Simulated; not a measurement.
# RhMn3N, PBE with spin-orbit coupling: a self-consistent calculation at fixed positions

Program: an electronic-structure code (development build), plane waves with its own PAW datasets. The cell matches entry 1009048 of the Crystallography Open Database, at 0.973 times its volume per atom.

## Input

Lengths are in Å, energies in eV and positions fractional. Keys for the starting density, mixing and convergence are left out.

```yaml
crystal:
  lattice:
    - [3.902592, 0.0, 0.0]
    - [0.0, 3.902592, 0.0]
    - [0.0, 0.0, 3.902592]
  atoms:
    - { symbol: Rh, position: [0.0, 0.0, 0.0], spin: 1, spin_axis: [0.0, 0.0, 1.0] }
    - { symbol: Mn, position: [0.0, 0.5, 0.5], spin: 4.5, spin_axis: [0.0, 0.0, 1.0] }
    - { symbol: Mn, position: [0.5, 0.0, 0.5], spin: 4.5, spin_axis: [0.0, 0.0, 1.0] }
    - { symbol: Mn, position: [0.5, 0.5, 0.0], spin: 4.5, spin_axis: [0.0, 0.0, 1.0] }
    - { symbol: "N", position: [0.5, 0.5, 0.5] }
kpoints:
  mp_grid: { grid: [5, 5, 5], shift: [0.5, 0.5, 0.5] }
magnetization:
  noncollinear: true
  spin_orbit: true
scf:
  occupations: { method: fermi_dirac }
hamiltonian:
  pseudopotentials: { kind: paw_fr }
  xc: pbe
basis:
  ecutwfc: 420
```

## Result

- Free energy: -18487.0258 eV per cell, -3697.4052 eV per atom (its zero depends on the PAW datasets)
- Energy extrapolated to zero smearing: -18486.9491 eV per cell
- Valence electrons: 67
- k-points at the start of the run: 18
- Spin: spinor wavefunctions
- Total spin moment of the cell: about (0.0, 0.0, 2.9) μB

Electrons near each atom are the smooth valence density's integral over a sphere (radii in Å: Rh 1.40, Mn 1.40, N 1.02). The spheres may overlap, only waves up to 11 Å⁻¹ are summed, and the values aren't ionic charges. The spin moments are the program's own, under a smooth weight round each atom that overlaps its neighbours', so an atom can show some of a neighbour's spin and they needn't add up to the total.

| Atom | Electrons | Spin moment (x, y, z), μB |
|---|---|---|
| Rh 1 | 16.26 | 0.00, 0.00, 0.15 |
| Mn 2 | 14.93 | 0.00, 0.00, 2.62 |
| Mn 3 | 14.93 | 0.00, 0.00, 2.62 |
| Mn 4 | 14.92 | 0.00, 0.00, -2.71 |
| N 5 | 5.20 | 0.00, 0.00, 0.22 |

Long-wave Fourier components of the smooth valence density, as its integral over the cell times exp(-iG·r), in electrons:

| h k l | d, Å | Re | Im |
|---|---|---|---|
| 0 0 1 | 3.903 | -2.97 | 0.00 |
| 0 1 0 | 3.903 | -2.93 | 0.00 |
| 1 0 0 | 3.903 | -2.93 | 0.00 |
| 0 1 1 | 2.760 | 3.20 | 0.00 |
| 0 1 -1 | 2.760 | 3.20 | 0.00 |
| 1 0 1 | 2.760 | 3.20 | 0.00 |
| 1 0 -1 | 2.760 | 3.20 | 0.00 |
| 1 1 0 | 2.760 | 3.19 | 0.00 |
| 1 -1 0 | 2.760 | 3.19 | 0.00 |
| 1 1 1 | 2.253 | 30.4 | 0.00 |
| 1 1 -1 | 2.253 | 30.4 | 0.00 |
| 1 -1 1 | 2.253 | 30.4 | 0.00 |
| 1 -1 -1 | 2.253 | 30.4 | 0.00 |
| 0 0 2 | 1.951 | 30.3 | 0.00 |

A later search on this cell and these settings reached a state 31 meV per atom lower, so the state above isn't the ground state.
